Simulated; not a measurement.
# Pd2Tb2Te2, PBE: a self-consistent calculation at fixed positions

Program: an electronic-structure code (development build), plane waves with its own PAW datasets. The cell is a known structure type with other elements put in, then strained and with its atoms displaced. It was generated, and needn't be a real material.

## Input

Lengths are in Å, energies in eV and positions fractional. Keys for the starting density, mixing and convergence are left out.

```yaml
crystal:
  lattice:
    - [2.110094, 3.907729, -0.034129]
    - [-2.126312, 3.917093, -0.001939]
    - [-0.067512, -0.043674, 9.335978]
  atoms:
    - { symbol: Pd, position: [0.303697, 0.370682, 0.26053] }
    - { symbol: Pd, position: [0.670517, 0.630071, 0.740605] }
    - { symbol: Tb, position: [0.997815, 0.956277, 0.99907] }
    - { symbol: Tb, position: [0.986381, 0.024587, 0.491706] }
    - { symbol: Te, position: [0.345706, 0.321938, 0.752602] }
    - { symbol: Te, position: [0.658308, 0.664816, 0.259919] }
kpoints:
  mp_grid: { grid: [5, 5, 2], shift: [0.5, 0.0, 0.5] }
magnetization:
  spin_polarized: false
scf:
  occupations: { method: fermi_dirac }
  lower_state_search: "off"
hamiltonian:
  pseudopotentials: { kind: paw }
  xc: pbe
basis:
  ecutwfc: 420
```

## Result

- Free energy: -47788.5774 eV per cell, -7964.7629 eV per atom (its zero depends on the PAW datasets)
- Energy extrapolated to zero smearing: -47787.6765 eV per cell
- Valence electrons: 106
- k-points at the start of the run: 25
- Spin: not polarised

Electrons near each atom are the smooth valence density's integral over a sphere (radii in Å: Pd 1.40, Tb 1.40, Te 1.40). The spheres may overlap, only waves up to 11 Å⁻¹ are summed, and the values aren't ionic charges.

| Atom | Electrons |
|---|---|
| Pd 1 | 17.57 |
| Pd 2 | 17.52 |
| Tb 3 | 16.78 |
| Tb 4 | 16.79 |
| Te 5 | 14.34 |
| Te 6 | 14.37 |

Long-wave Fourier components of the smooth valence density, as its integral over the cell times exp(-iG·r), in electrons:

| h k l | d, Å | Re | Im |
|---|---|---|---|
| 0 0 1 | 9.335 | -2.83 | -0.78 |
| 0 0 2 | 4.667 | -24.7 | 3.94 |
| 1 1 0 | 3.912 | 5.62 | 1.82 |
| 0 1 0 | 3.732 | -2.85 | 1.19 |
| 1 0 0 | 3.718 | 3.58 | 0.59 |
| 1 1 -1 | 3.620 | -4.83 | 4.68 |
| 1 1 1 | 3.596 | 5.52 | 6.15 |
| 0 1 1 | 3.476 | 0.68 | 5.05 |
| 1 0 -1 | 3.475 | 6.98 | 1.27 |
| 0 1 -1 | 3.455 | 1.45 | 4.61 |
| 1 0 1 | 3.434 | -5.03 | -4.21 |
| 0 0 3 | 3.112 | 5.93 | -1.87 |
| 1 1 -2 | 3.012 | 42.4 | 3.04 |
| 1 1 2 | 2.985 | 38.4 | 3.84 |

This state isn't known to be the ground state.
